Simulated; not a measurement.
# I2Li2O4H8, a composed functional: a self-consistent calculation at fixed positions

Program: an electronic-structure code (development build), plane waves with its own PAW datasets. The cell is strained, with displaced atoms. It was generated, and needn't be a real material.

## Input

Lengths are in Å, energies in eV and positions fractional. Keys for the starting density, mixing and convergence are left out.

```yaml
crystal:
  lattice:
    - [5.314724, -0.038768, 0.063127]
    - [2.558193, 6.150556, 0.036108]
    - [1.144455, 3.02287, 6.087667]
  atoms:
    - { symbol: I, position: [0.238162, 0.143338, 0.212168] }
    - { symbol: I, position: [0.747829, 0.883719, 0.765935] }
    - { symbol: Li, position: [0.30615, 0.396421, 0.497524] }
    - { symbol: Li, position: [0.710247, 0.610586, 0.498047] }
    - { symbol: O, position: [0.983679, 0.713688, 0.291144] }
    - { symbol: O, position: [0.993405, 0.30172, 0.698448] }
    - { symbol: O, position: [0.600675, 0.463168, 0.301876] }
    - { symbol: O, position: [0.367587, 0.542424, 0.685679] }
    - { symbol: H, position: [0.969189, 0.691238, 0.202178] }
    - { symbol: H, position: [0.005916, 0.296775, 0.828342] }
    - { symbol: H, position: [0.086774, 0.802995, 0.274667] }
    - { symbol: H, position: [0.934901, 0.185279, 0.717857] }
    - { symbol: H, position: [0.545744, 0.646077, 0.16598] }
    - { symbol: H, position: [0.472595, 0.354228, 0.831136] }
    - { symbol: H, position: [0.737201, 0.393354, 0.236098] }
    - { symbol: H, position: [0.280978, 0.621862, 0.729605] }
kpoints:
  mp_grid: { grid: [4, 3, 3], shift: [0.0, 0.0, 0.5] }
magnetization:
  spin_polarized: false
scf:
  occupations: { method: fermi_dirac }
  lower_state_search: "off"
hamiltonian:
  pseudopotentials: { kind: paw }
  xc: { exchange: rpbe, correlation: lyp }
basis:
  ecutwfc: 420
```

## Result

- Free energy: -17852.7847 eV per cell, -1115.7990 eV per atom (its zero depends on the PAW datasets)
- Energy extrapolated to zero smearing: -17852.7847 eV per cell
- Valence electrons: 72
- k-points at the start of the run: 19
- Spin: not polarised

Electrons near each atom are the smooth valence density's integral over a sphere (radii in Å: I 1.40, Li 1.40, O 0.95, H 0.66). The spheres may overlap, only waves up to 11 Å⁻¹ are summed, and the values aren't ionic charges.

| Atom | Electrons |
|---|---|
| I 1 | 15.17 |
| I 2 | 15.17 |
| Li 3 | 3.17 |
| Li 4 | 3.14 |
| O 5 | 6.34 |
| O 6 | 6.19 |
| O 7 | 6.01 |
| O 8 | 6.14 |
| H 9 | 1.98 |
| H 10 | 1.27 |
| H 11 | 1.21 |
| H 12 | 1.30 |
| H 13 | 0.79 |
| H 14 | 0.66 |
| H 15 | 1.31 |
| H 16 | 2.01 |

Long-wave Fourier components of the smooth valence density, as its integral over the cell times exp(-iG·r), in electrons:

| h k l | d, Å | Re | Im |
|---|---|---|---|
| 0 0 1 | 6.071 | -6.24 | -0.02 |
| 0 1 0 | 5.517 | 0.07 | -1.19 |
| 0 1 1 | 5.482 | 0.90 | 0.04 |
| 1 0 0 | 4.922 | 3.39 | 0.19 |
| 1 1 0 | 4.515 | -12.3 | 1.40 |
| 1 1 1 | 4.476 | -17.3 | -1.01 |
| 1 0 -1 | 3.836 | 17.1 | -0.72 |
| 1 0 1 | 3.811 | -15.3 | -1.68 |
| 0 1 -1 | 3.396 | 16.5 | -2.88 |
| 0 1 2 | 3.372 | -15.1 | -0.61 |
| 1 2 1 | 3.216 | -2.65 | 0.89 |
| 1 -1 -1 | 3.175 | 30.9 | 2.28 |
| 1 -1 0 | 3.175 | 21.9 | 2.29 |
| 1 1 -1 | 3.124 | 6.54 | -1.75 |

This state isn't known to be the ground state.
